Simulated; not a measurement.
# TbO6H12, LDA: a self-consistent calculation at fixed positions

Program: an electronic-structure code (development build), plane waves with its own PAW datasets. The system is an isolated atom, molecule or cluster in a periodic box.

## Input

Lengths are in Å, energies in eV and positions fractional. Keys for the starting density, mixing and convergence are left out.

```yaml
crystal:
  lattice:
    - [13.413996, 0.0, 0.0]
    - [0.0, 13.413996, 0.0]
    - [0.0, 0.0, 13.413996]
  atoms:
    - { symbol: Tb, position: [0.5, 0.5, 0.5], spin: 6 }
    - { symbol: O, position: [0.680137071, 0.5, 0.5] }
    - { symbol: H, position: [0.723524588, 0.5, 0.557850023] }
    - { symbol: H, position: [0.723524588, 0.5, 0.442149977] }
    - { symbol: O, position: [0.5, 0.680137071, 0.5] }
    - { symbol: H, position: [0.5, 0.723524588, 0.557850023] }
    - { symbol: H, position: [0.5, 0.723524588, 0.442149977] }
    - { symbol: O, position: [0.319862929, 0.5, 0.5] }
    - { symbol: H, position: [0.276475412, 0.5, 0.557850023] }
    - { symbol: H, position: [0.276475412, 0.5, 0.442149977] }
    - { symbol: O, position: [0.5, 0.319862929, 0.5] }
    - { symbol: H, position: [0.5, 0.276475412, 0.557850023] }
    - { symbol: H, position: [0.5, 0.276475412, 0.442149977] }
    - { symbol: O, position: [0.5, 0.5, 0.680137071] }
    - { symbol: H, position: [0.5, 0.557850023, 0.723524588] }
    - { symbol: H, position: [0.5, 0.442149977, 0.723524588] }
    - { symbol: O, position: [0.5, 0.5, 0.319862929] }
    - { symbol: H, position: [0.5, 0.557850023, 0.276475412] }
    - { symbol: H, position: [0.5, 0.442149977, 0.276475412] }
kpoints:
  mp_grid: { grid: [1, 1, 1], shift: [0.0, 0.0, 0.0] }
magnetization:
  spin_polarized: true
scf:
  occupations: { method: gaussian, width: 0.1115 }
hamiltonian:
  pseudopotentials: { kind: paw }
  xc: lda
basis:
  ecutwfc: 420
```

## Result

- Free energy: -13251.5815 eV per cell, -697.4517 eV per atom (its zero depends on the PAW datasets)
- Energy extrapolated to zero smearing: -13251.5136 eV per cell
- Valence electrons: 67
- k-points at the start of the run: 1
- Spin: collinear
- Total spin moment of the cell: about 5.4 μB

Electrons near each atom are the smooth valence density's integral over a sphere (radii in Å: Tb 1.40, O 0.95, H 0.66). The spheres may overlap, only waves up to 11 Å⁻¹ are summed, and the values aren't ionic charges. The spin moments are the program's own, from other spheres that don't overlap.

| Atom | Electrons | Spin moment, μB |
|---|---|---|
| Tb 1 | 16.80 | 5.26 |
| O 2 | 5.98 | 0.00 |
| H 3 | 1.02 | 0.00 |
| H 4 | 1.02 | 0.00 |
| O 5 | 5.98 | 0.00 |
| H 6 | 1.02 | 0.00 |
| H 7 | 1.02 | 0.00 |
| O 8 | 5.98 | 0.00 |
| H 9 | 1.02 | 0.00 |
| H 10 | 1.02 | 0.00 |
| O 11 | 5.98 | 0.00 |
| H 12 | 1.02 | 0.00 |
| H 13 | 1.02 | 0.00 |
| O 14 | 5.98 | 0.00 |
| H 15 | 1.02 | 0.00 |
| H 16 | 1.02 | 0.00 |
| O 17 | 5.98 | 0.00 |
| H 18 | 1.02 | 0.00 |
| H 19 | 1.02 | 0.00 |

Long-wave Fourier components of the smooth valence density, as its integral over the cell times exp(-iG·r), in electrons:

| h k l | d, Å | Re | Im |
|---|---|---|---|
| 0 0 1 | 13.414 | -54.7 | 0.00 |
| 0 1 0 | 13.414 | -55.0 | 0.00 |
| 1 0 0 | 13.414 | -55.4 | 0.00 |
| 0 1 1 | 9.485 | 43.9 | 0.00 |
| 0 1 -1 | 9.485 | 43.9 | 0.00 |
| 1 0 1 | 9.485 | 44.0 | 0.00 |
| 1 0 -1 | 9.485 | 44.0 | 0.00 |
| 1 1 0 | 9.485 | 44.1 | 0.00 |
| 1 -1 0 | 9.485 | 44.1 | 0.00 |
| 1 1 1 | 7.745 | -33.7 | 0.00 |
| 1 1 -1 | 7.745 | -33.7 | 0.00 |
| 1 -1 1 | 7.745 | -33.7 | 0.00 |
| 1 -1 -1 | 7.745 | -33.7 | 0.00 |
| 0 0 2 | 6.707 | 34.0 | 0.00 |

This state isn't known to be the ground state.
